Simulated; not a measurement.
# Zn2Tb2, PBE: a self-consistent calculation at fixed positions

Program: an electronic-structure code (development build), plane waves with its own PAW datasets. The cell matches entry 1540130 of the Crystallography Open Database, at 1.042 times its volume per atom.

## Input

Lengths are in Å, energies in eV and positions fractional. Keys for the starting density, mixing and convergence are left out.

```yaml
crystal:
  lattice:
    - [7.24983632, 0.0, 0.0]
    - [0.0, 3.62491816, 0.0]
    - [0.0, 0.0, 3.62491816]
  atoms:
    - { symbol: Zn, position: [0.25, 0.5, 0.5] }
    - { symbol: Zn, position: [0.75, 0.5, 0.5] }
    - { symbol: Tb, position: [0.0, 0.0, 0.0], spin: 6.0 }
    - { symbol: Tb, position: [0.5, 0.0, 0.0], spin: 6.0 }
kpoints:
  mp_grid: { grid: [3, 5, 5], shift: [0.0, 0.0, 0.0] }
magnetization:
  spin_polarized: true
scf:
  occupations: { method: fermi_dirac, width: 0.0732 }
hamiltonian:
  pseudopotentials: { kind: paw }
  xc: pbe
basis:
  ecutwfc: 420
```

## Result

- Free energy: -26526.8733 eV per cell, -6631.7183 eV per atom (its zero depends on the PAW datasets)
- Energy extrapolated to zero smearing: -26526.7331 eV per cell
- Valence electrons: 62
- k-points at the start of the run: 38 (the crystal's symmetry wasn't imposed)
- Spin: collinear
- Total spin moment of the cell: about 12.3 μB

Electrons near each atom are the smooth valence density's integral over a sphere (radii in Å: Zn 1.40, Tb 1.40). The spheres may overlap, only waves up to 11 Å⁻¹ are summed, and the values aren't ionic charges. The spin moments are the program's own, from other spheres that don't overlap.

| Atom | Electrons | Spin moment, μB |
|---|---|---|
| Zn 1 | 11.18 | 0.02 |
| Zn 2 | 11.18 | 0.02 |
| Tb 3 | 16.83 | 5.92 |
| Tb 4 | 16.83 | 5.92 |

Long-wave Fourier components of the smooth valence density, as its integral over the cell times exp(-iG·r), in electrons:

| h k l | d, Å | Re | Im |
|---|---|---|---|
| 0 0 1 | 3.625 | 7.60 | 0.00 |
| 0 1 0 | 3.625 | 7.60 | 0.00 |
| 2 0 0 | 3.625 | 7.60 | 0.00 |
| 0 1 1 | 2.563 | 35.4 | 0.00 |
| 0 1 -1 | 2.563 | 35.4 | 0.00 |
| 2 0 1 | 2.563 | 35.4 | 0.00 |
| 2 0 -1 | 2.563 | 35.4 | 0.00 |
| 2 1 0 | 2.563 | 35.4 | 0.00 |
| 2 -1 0 | 2.563 | 35.4 | 0.00 |
| 2 1 1 | 2.093 | 3.30 | 0.00 |
| 2 1 -1 | 2.093 | 3.30 | 0.00 |
| 2 -1 1 | 2.093 | 3.30 | 0.00 |
| 2 -1 -1 | 2.093 | 3.30 | 0.00 |
| 0 0 2 | 1.812 | 25.0 | 0.00 |

This state isn't known to be the ground state. An open f shell has many self-consistent states, and a run often ends in a higher one.
